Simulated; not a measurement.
# BiKO6Li6, a composed functional: a self-consistent calculation at fixed positions

Program: an electronic-structure code (development build), plane waves with its own PAW datasets. The cell matches entry 1559515 of the Crystallography Open Database, at 1.012 times its volume per atom.

## Input

Lengths are in Å, energies in eV and positions fractional. Keys for the starting density, mixing and convergence are left out.

```yaml
crystal:
  lattice:
    - [4.225052, 2.439335, 2.441182]
    - [-4.225052, 2.439335, 2.441182]
    - [0.0, -4.87867, 2.441182]
  atoms:
    - { symbol: Bi, position: [0.0, 0.0, 0.0] }
    - { symbol: K, position: [0.5, 0.5, 0.5] }
    - { symbol: O, position: [0.2781, 0.9103, 0.2781] }
    - { symbol: O, position: [0.2781, 0.2781, 0.9103] }
    - { symbol: O, position: [0.9103, 0.2781, 0.2781] }
    - { symbol: O, position: [0.7219, 0.0897, 0.7219] }
    - { symbol: O, position: [0.0897, 0.7219, 0.7219] }
    - { symbol: O, position: [0.7219, 0.7219, 0.0897] }
    - { symbol: Li, position: [0.6549, 0.3451, 0.0] }
    - { symbol: Li, position: [0.0, 0.6549, 0.3451] }
    - { symbol: Li, position: [0.3451, 0.0, 0.6549] }
    - { symbol: Li, position: [0.3451, 0.6549, 0.0] }
    - { symbol: Li, position: [0.0, 0.3451, 0.6549] }
    - { symbol: Li, position: [0.6549, 0.0, 0.3451] }
kpoints:
  mp_grid: { grid: [4, 4, 4], shift: [0.5, 0.5, 0.5] }
magnetization:
  spin_polarized: false
scf:
  occupations: { method: fermi_dirac, width: 0.0138 }
  lower_state_search: "off"
hamiltonian:
  pseudopotentials: { kind: paw }
  xc: { exchange: { pbe: 0.64, rpw86: 0.36 }, correlation: pbe }
basis:
  ecutwfc: 420
```

## Result

- Free energy: -18628.8534 eV per cell, -1330.6324 eV per atom (its zero depends on the PAW datasets)
- Energy extrapolated to zero smearing: -18628.8534 eV per cell
- Valence electrons: 78
- k-points at the start of the run: 10
- Spin: not polarised

Electrons near each atom are the smooth valence density's integral over a sphere (radii in Å: Bi 1.40, K 1.40, O 0.95, Li 1.40). The spheres may overlap, only waves up to 11 Å⁻¹ are summed, and the values aren't ionic charges.

| Atom | Electrons |
|---|---|
| Bi 1 | 13.11 |
| K 2 | 7.85 |
| O 3 | 5.69 |
| O 4 | 5.69 |
| O 5 | 5.69 |
| O 6 | 5.69 |
| O 7 | 5.69 |
| O 8 | 5.69 |
| Li 9 | 3.75 |
| Li 10 | 3.75 |
| Li 11 | 3.75 |
| Li 12 | 3.75 |
| Li 13 | 3.75 |
| Li 14 | 3.75 |

Long-wave Fourier components of the smooth valence density, as its integral over the cell times exp(-iG·r), in electrons:

| h k l | d, Å | Re | Im |
|---|---|---|---|
| 0 1 0 | 5.177 | 9.40 | 0.00 |
| 0 0 1 | 5.177 | 9.40 | 0.00 |
| 1 0 0 | 5.177 | 9.40 | 0.00 |
| 0 1 -1 | 4.225 | 6.25 | 0.00 |
| 1 0 -1 | 4.225 | 6.25 | 0.00 |
| 1 -1 0 | 4.225 | 6.25 | 0.00 |
| 1 1 0 | 3.275 | 11.6 | 0.00 |
| 0 1 1 | 3.275 | 11.6 | 0.00 |
| 1 0 1 | 3.275 | 11.6 | 0.00 |
| 1 1 -1 | 3.273 | 14.5 | 0.00 |
| 1 -1 1 | 3.273 | 14.5 | 0.00 |
| 1 -1 -1 | 3.273 | 14.5 | 0.00 |
| 0 2 -1 | 2.588 | -11.9 | 0.00 |
| 0 1 -2 | 2.588 | -11.9 | 0.00 |

This state isn't known to be the ground state.
